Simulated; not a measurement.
# HSiGaSr, r2SCAN: a self-consistent calculation at fixed positions

Program: an electronic-structure code (development build), plane waves with its own PAW datasets. The cell is a known structure type with other elements put in, at an estimated volume. It was generated, and needn't be a real material.

## Input

Lengths are in Å, energies in eV and positions fractional. Keys for the starting density, mixing and convergence are left out.

```yaml
crystal:
  lattice:
    - [4.160801, 0.0, 0.0]
    - [-2.080401, 3.603363, 0.0]
    - [0.0, 0.0, 4.843945]
  atoms:
    - { symbol: H, position: [0.6667, 0.3333, 0.925] }
    - { symbol: Si, position: [0.3333, 0.6667, 0.4337] }
    - { symbol: Ga, position: [0.6667, 0.3333, 0.5568] }
    - { symbol: Sr, position: [0.0, 0.0, 0.0] }
kpoints:
  mp_grid: { grid: [5, 5, 4], shift: [0.0, 0.0, 0.5] }
magnetization:
  spin_polarized: false
scf:
  occupations: { method: cold, width: 0.0188 }
  lower_state_search: "off"
hamiltonian:
  pseudopotentials: { kind: paw }
  xc: r2scan
basis:
  ecutwfc: 500
```

## Result

- Free energy: -8002.3628 eV per cell, -2000.5907 eV per atom (its zero depends on the PAW datasets)
- Energy extrapolated to zero smearing: -8002.3628 eV per cell
- Valence electrons: 28
- k-points at the start of the run: 30
- Spin: not polarised

Electrons near each atom are the smooth valence density's integral over a sphere (radii in Å: H 0.66, Si 1.40, Ga 1.40, Sr 1.40). The spheres may overlap, only waves up to 11 Å⁻¹ are summed, and the values aren't ionic charges.

| Atom | Electrons |
|---|---|
| H 1 | 0.69 |
| Si 2 | 3.40 |
| Ga 3 | 12.27 |
| Sr 4 | 8.08 |

Long-wave Fourier components of the smooth valence density, as its integral over the cell times exp(-iG·r), in electrons:

| h k l | d, Å | Re | Im |
|---|---|---|---|
| 0 0 1 | 4.844 | -4.85 | 3.23 |
| 0 1 0 | 3.603 | -0.70 | -7.81 |
| 1 0 0 | 3.603 | -0.70 | 7.81 |
| 1 -1 0 | 3.603 | -0.70 | -7.80 |
| 0 1 1 | 2.891 | 12.1 | 4.42 |
| 0 1 -1 | 2.891 | 5.36 | 7.42 |
| 1 0 1 | 2.891 | 5.36 | -7.42 |
| 1 0 -1 | 2.891 | 12.1 | -4.42 |
| 1 -1 1 | 2.891 | 12.1 | 4.42 |
| 1 -1 -1 | 2.891 | 5.36 | 7.42 |
| 0 0 2 | 2.422 | 10.1 | -4.46 |
| 1 1 0 | 2.080 | 10.2 | 0.00 |
| 2 -1 0 | 2.080 | 10.2 | 0.00 |
| 1 -2 0 | 2.080 | 10.2 | 0.00 |

This state isn't known to be the ground state.
